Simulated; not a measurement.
# Li3GdSb2, a composed functional: a self-consistent calculation at fixed positions

Program: an electronic-structure code (development build), plane waves with its own PAW datasets. The cell is a known structure type with other elements put in, then strained and with its atoms displaced. It was generated, and needn't be a real material.

## Input

Lengths are in Å, energies in eV and positions fractional. Keys for the starting density, mixing and convergence are left out.

```yaml
crystal:
  lattice:
    - [4.597984, -0.016726, 0.021008]
    - [-2.313477, 3.995089, -0.011075]
    - [0.03333, -0.001046, 7.342209]
  atoms:
    - { symbol: Li, position: [0.366895, 0.68027, 0.637805] }
    - { symbol: Li, position: [0.617958, 0.24837, 0.370779] }
    - { symbol: Li, position: [0.997409, 0.018664, 0.484576] }
    - { symbol: Gd, position: [0.037032, 0.063254, 0.969997] }
    - { symbol: Sb, position: [0.296905, 0.627077, 0.248587] }
    - { symbol: Sb, position: [0.658025, 0.345416, 0.743797] }
kpoints:
  mp_grid: { grid: [5, 5, 3], shift: [0.0, 0.0, 0.0] }
magnetization:
  spin_polarized: false
scf:
  occupations: { method: gaussian, width: 0.2767 }
  lower_state_search: "off"
hamiltonian:
  pseudopotentials: { kind: paw }
  xc:
    exchange: { pbe: { weight: 1.0, kappa: 1.249, mu: 0.1645 } }
    correlation: pbe
basis:
  ecutwfc: 420
```

## Result

- Free energy: -22759.3724 eV per cell, -3793.2287 eV per atom (its zero depends on the PAW datasets)
- Energy extrapolated to zero smearing: -22758.8611 eV per cell
- Valence electrons: 57
- k-points at the start of the run: 38
- Spin: not polarised

Electrons near each atom are the smooth valence density's integral over a sphere (radii in Å: Li 1.40, Gd 1.40, Sb 1.40). The spheres may overlap, only waves up to 11 Å⁻¹ are summed, and the values aren't ionic charges.

| Atom | Electrons |
|---|---|
| Li 1 | 2.80 |
| Li 2 | 2.80 |
| Li 3 | 2.55 |
| Gd 4 | 15.79 |
| Sb 5 | 13.17 |
| Sb 6 | 13.26 |

Long-wave Fourier components of the smooth valence density, as its integral over the cell times exp(-iG·r), in electrons:

| h k l | d, Å | Re | Im |
|---|---|---|---|
| 0 0 1 | 7.342 | 9.18 | 2.83 |
| 1 -1 0 | 3.996 | 2.97 | 2.28 |
| 0 1 0 | 3.987 | -0.78 | -6.65 |
| 1 0 0 | 3.970 | 2.38 | -4.38 |
| 0 0 2 | 3.671 | -7.85 | 3.93 |
| 1 -1 1 | 3.521 | 26.4 | 5.31 |
| 1 0 1 | 3.504 | -3.97 | -3.66 |
| 0 1 -1 | 3.504 | -4.05 | -6.24 |
| 0 1 1 | 3.503 | 22.9 | -1.18 |
| 1 -1 -1 | 3.498 | -4.20 | -1.51 |
| 1 0 -1 | 3.481 | 26.6 | -2.51 |
| 1 -1 2 | 2.714 | 19.5 | 5.49 |
| 1 0 2 | 2.706 | 16.1 | 3.09 |
| 0 1 -2 | 2.701 | 15.8 | -7.77 |

This state isn't known to be the ground state.
